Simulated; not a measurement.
# Se4Ti4Sb2, r2SCAN +U: a self-consistent calculation at fixed positions

Program: an electronic-structure code (development build), plane waves with its own PAW datasets. The cell is a known structure type with other elements put in, then strained and with its atoms displaced. It was generated, and needn't be a real material.

## Input

Lengths are in Å, energies in eV and positions fractional. Keys for the starting density, mixing and convergence are left out.

```yaml
crystal:
  lattice:
    - [6.658637, 0.187044, -0.145961]
    - [0.091445, 3.264953, -0.050628]
    - [-2.750375, -0.215033, 9.419927]
  atoms:
    - { symbol: Se, position: [0.285481, 0.277765, 0.998951] }
    - { symbol: Se, position: [0.721569, 0.713921, 0.014023] }
    - { symbol: Ti, position: [0.652674, 0.24255, 0.471317], spin: 1.0 }
    - { symbol: Ti, position: [0.332237, 0.705598, 0.514599], spin: -1.0 }
    - { symbol: Sb, position: [0.02531, 0.225813, 0.337733] }
    - { symbol: Sb, position: [0.981316, 0.746868, 0.661077] }
    - { symbol: Se, position: [0.514891, 0.289861, 0.714074] }
    - { symbol: Se, position: [0.461809, 0.8271, 0.315877] }
    - { symbol: Ti, position: [0.90744, 0.243725, 0.895521], spin: 1.0 }
    - { symbol: Ti, position: [0.117302, 0.763496, 0.115171], spin: -1.0 }
kpoints:
  mp_grid: { grid: [3, 6, 2], shift: [0.0, 0.0, 0.5] }
magnetization:
  spin_polarized: true
scf:
  occupations: { method: fermi_dirac, width: 0.0612 }
hamiltonian:
  pseudopotentials: { kind: paw }
  xc: r2scan
  hubbard:
    projectors: all-electron-ortho-atomic
    sites: [{ species: Ti, l: d, u_eff: 4.43 }]
    double_counting: amf
basis:
  ecutwfc: 500
```

## Result

- Free energy: -44936.7837 eV per cell, -4493.6784 eV per atom (its zero depends on the PAW datasets)
- Energy extrapolated to zero smearing: -44936.7617 eV per cell
- Valence electrons: 142
- k-points at the start of the run: 18
- Spin: collinear
- Total spin moment of the cell: about 0.1 μB

Electrons near each atom are the smooth valence density's integral over a sphere (radii in Å: Se 1.40, Ti 1.40, Sb 1.40). The spheres may overlap, only waves up to 11 Å⁻¹ are summed, and the values aren't ionic charges. The spin moments are the program's own, from other spheres that don't overlap.

| Atom | Electrons | Spin moment, μB |
|---|---|---|
| Se 1 | 15.28 | 0.00 |
| Se 2 | 15.17 | 0.01 |
| Ti 3 | 11.25 | 0.41 |
| Ti 4 | 11.14 | -0.41 |
| Sb 5 | 13.24 | 0.01 |
| Sb 6 | 13.17 | 0.00 |
| Se 7 | 15.16 | -0.02 |
| Se 8 | 15.56 | 0.00 |
| Ti 9 | 11.13 | 0.24 |
| Ti 10 | 11.24 | -0.23 |

Long-wave Fourier components of the smooth valence density, as its integral over the cell times exp(-iG·r), in electrons:

| h k l | d, Å | Re | Im |
|---|---|---|---|
| 0 0 1 | 9.354 | 1.23 | -1.96 |
| 1 0 0 | 6.346 | -3.17 | -4.32 |
| 1 0 -1 | 6.183 | 25.1 | 1.53 |
| 0 0 2 | 4.677 | 16.9 | 3.13 |
| 1 0 1 | 4.644 | 1.43 | 1.03 |
| 1 0 -2 | 4.457 | 5.69 | 4.66 |
| 2 0 -1 | 3.323 | -18.7 | -4.17 |
| 1 0 2 | 3.320 | -6.53 | -2.64 |
| 0 1 0 | 3.260 | -1.62 | -1.25 |
| 1 0 -3 | 3.205 | -3.18 | -8.62 |
| 2 0 0 | 3.173 | 15.3 | 2.07 |
| 0 0 3 | 3.118 | 37.0 | -8.81 |
| 0 1 -1 | 3.107 | -16.7 | 7.07 |
| 2 0 -2 | 3.092 | -38.5 | -5.61 |

This state isn't known to be the ground state.
